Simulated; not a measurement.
# Pt3Zr3Ge3, a composed functional: a self-consistent calculation at fixed positions

Program: an electronic-structure code (development build), plane waves with its own PAW datasets. The cell is a known structure type with other elements put in, at an estimated volume. It was generated, and needn't be a real material.

## Input

Lengths are in Å, energies in eV and positions fractional. Keys for the starting density, mixing and convergence are left out.

```yaml
crystal:
  lattice:
    - [6.758488, 0.0, 0.0]
    - [-3.379244, 5.853025, 0.0]
    - [0.0, 0.0, 3.613395]
  atoms:
    - { symbol: Pt, position: [0.3333, 0.6667, 0.0] }
    - { symbol: Pt, position: [0.6667, 0.3333, 0.0] }
    - { symbol: Zr, position: [0.605, 0.0, 0.5] }
    - { symbol: Zr, position: [0.395, 0.395, 0.5] }
    - { symbol: Zr, position: [0.0, 0.605, 0.5] }
    - { symbol: Pt, position: [0.0, 0.0, 0.5] }
    - { symbol: Ge, position: [0.265, 0.0, 0.0] }
    - { symbol: Ge, position: [0.735, 0.735, 0.0] }
    - { symbol: Ge, position: [0.0, 0.265, 0.0] }
kpoints:
  mp_grid: { grid: [2, 2, 3], shift: [0, 0, 0] }
magnetization:
  spin_polarized: false
scf:
  occupations: { method: fermi_dirac }
hamiltonian:
  pseudopotentials: { kind: paw }
  xc:
    exchange: pbe
    correlation: pbe
    exx: { coeff: 0.307, omega: 0.137 }
basis:
  ecutwfc: 420
```

## Result

The hybrid ran on the mesh above. Its free energy and density were then corrected to a 3×3×5 mesh, by adding the change that a PBE run showed between the two meshes.

- Free energy: -63033.3632 eV per cell, -7003.7070 eV per atom (its zero depends on the PAW datasets)
- Valence electrons: 132
- k-points at the start of the run: 6
- Spin: not polarised

Electrons near each atom are the smooth valence density's integral over a sphere (radii in Å: Pt 1.40, Zr 1.40, Ge 1.40). The spheres may overlap, only waves up to 11 Å⁻¹ are summed, and the values aren't ionic charges.

| Atom | Electrons |
|---|---|
| Pt 1 | 17.59 |
| Pt 2 | 17.59 |
| Zr 3 | 10.19 |
| Zr 4 | 10.19 |
| Zr 5 | 10.19 |
| Pt 6 | 17.60 |
| Ge 7 | 13.48 |
| Ge 8 | 13.48 |
| Ge 9 | 13.48 |

Long-wave Fourier components of the smooth valence density, as the integral over the cell of the density times exp(-iG·r), in electrons:

| h k l | d, Å | Re | Im |
|---|---|---|---|
| 0 1 0 | 5.853 | 4.40 | 0.00 |
| 1 0 0 | 5.853 | 4.40 | 0.00 |
| 1 -1 0 | 5.853 | 4.38 | 0.00 |
| 0 0 1 | 3.613 | 23.0 | 0.00 |
| 1 1 0 | 3.379 | 15.3 | -7.76 |
| 1 -2 0 | 3.379 | 15.3 | -7.76 |
| 2 -1 0 | 3.379 | 15.3 | 7.76 |
| 0 1 1 | 3.075 | -10.8 | 0.00 |
| 0 1 -1 | 3.075 | -10.8 | 0.00 |
| 1 0 1 | 3.075 | -10.8 | 0.00 |
| 1 0 -1 | 3.075 | -10.8 | 0.00 |
| 1 -1 1 | 3.075 | -10.8 | 0.00 |
| 1 -1 -1 | 3.075 | -10.8 | 0.00 |
| 0 2 0 | 2.926 | -0.81 | 0.00 |

This state isn't known to be the ground state.
